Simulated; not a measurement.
# BiRbF6, r2SCAN: a self-consistent calculation at fixed positions

Program: an electronic-structure code (development build), plane waves with its own PAW datasets. The cell is a crystal's, with a point defect. It was generated, and needn't be a real material.

## Input

Lengths are in Å, energies in eV and positions fractional. Keys for the starting density, mixing and convergence are left out.

```yaml
crystal:
  lattice:
    - [-0.091568, 4.543837, 4.45969]
    - [4.531623, -0.124174, 4.492295]
    - [4.545083, 4.589902, -0.137634]
  atoms:
    - { symbol: Bi, position: [0.021991, 0.983369, 0.011978] }
    - { symbol: Rb, position: [0.747056, 0.720813, 0.755729] }
    - { symbol: F, position: [0.798549, 0.202583, 0.209095] }
    - { symbol: F, position: [0.201838, 0.797608, 0.209855] }
    - { symbol: F, position: [0.196615, 0.826096, 0.796914] }
    - { symbol: F, position: [0.790092, 0.20374, 0.792541] }
    - { symbol: F, position: [0.179924, 0.210917, 0.804635] }
    - { symbol: F, position: [0.806913, 0.837858, 0.160708] }
kpoints:
  mp_grid: { grid: [4, 4, 4], shift: [0.5, 0.5, 0.0] }
magnetization:
  spin_polarized: false
scf:
  occupations: { method: fermi_dirac }
  lower_state_search: "off"
hamiltonian:
  pseudopotentials: { kind: paw }
  xc: r2scan
basis:
  ecutwfc: 500
```

## Result

- Free energy: -20542.7483 eV per cell, -2567.8435 eV per atom (its zero depends on the PAW datasets)
- Energy extrapolated to zero smearing: -20542.7483 eV per cell
- Valence electrons: 66
- k-points at the start of the run: 32
- Spin: not polarised

Electrons near each atom are the smooth valence density's integral over a sphere (radii in Å: Bi 1.40, Rb 1.40, F 0.96). The spheres may overlap, only waves up to 11 Å⁻¹ are summed, and the values aren't ionic charges.

| Atom | Electrons |
|---|---|
| Bi 1 | 15.83 |
| Rb 2 | 7.43 |
| F 3 | 6.80 |
| F 4 | 6.92 |
| F 5 | 6.97 |
| F 6 | 6.74 |
| F 7 | 6.89 |
| F 8 | 7.04 |

Long-wave Fourier components of the smooth valence density, as its integral over the cell times exp(-iG·r), in electrons:

| h k l | d, Å | Re | Im |
|---|---|---|---|
| 0 0 1 | 5.371 | 24.3 | 6.40 |
| 0 1 0 | 5.348 | 24.0 | 6.17 |
| 1 0 0 | 5.299 | 23.9 | 5.56 |
| 1 1 1 | 5.159 | 24.2 | -7.94 |
| 1 0 1 | 4.626 | 18.6 | -0.40 |
| 0 1 1 | 4.583 | 20.1 | -0.23 |
| 1 1 0 | 4.542 | 21.4 | -1.28 |
| 0 1 -1 | 3.303 | 7.15 | 3.63 |
| 1 -1 0 | 3.285 | 5.62 | -1.72 |
| 1 0 -1 | 3.264 | 7.43 | 0.30 |
| 1 1 2 | 3.227 | 4.66 | 1.27 |
| 1 2 1 | 3.189 | 7.27 | 4.45 |
| 2 1 1 | 3.182 | 5.47 | -2.78 |
| 1 -1 1 | 2.819 | 8.68 | 3.06 |

This state isn't known to be the ground state.
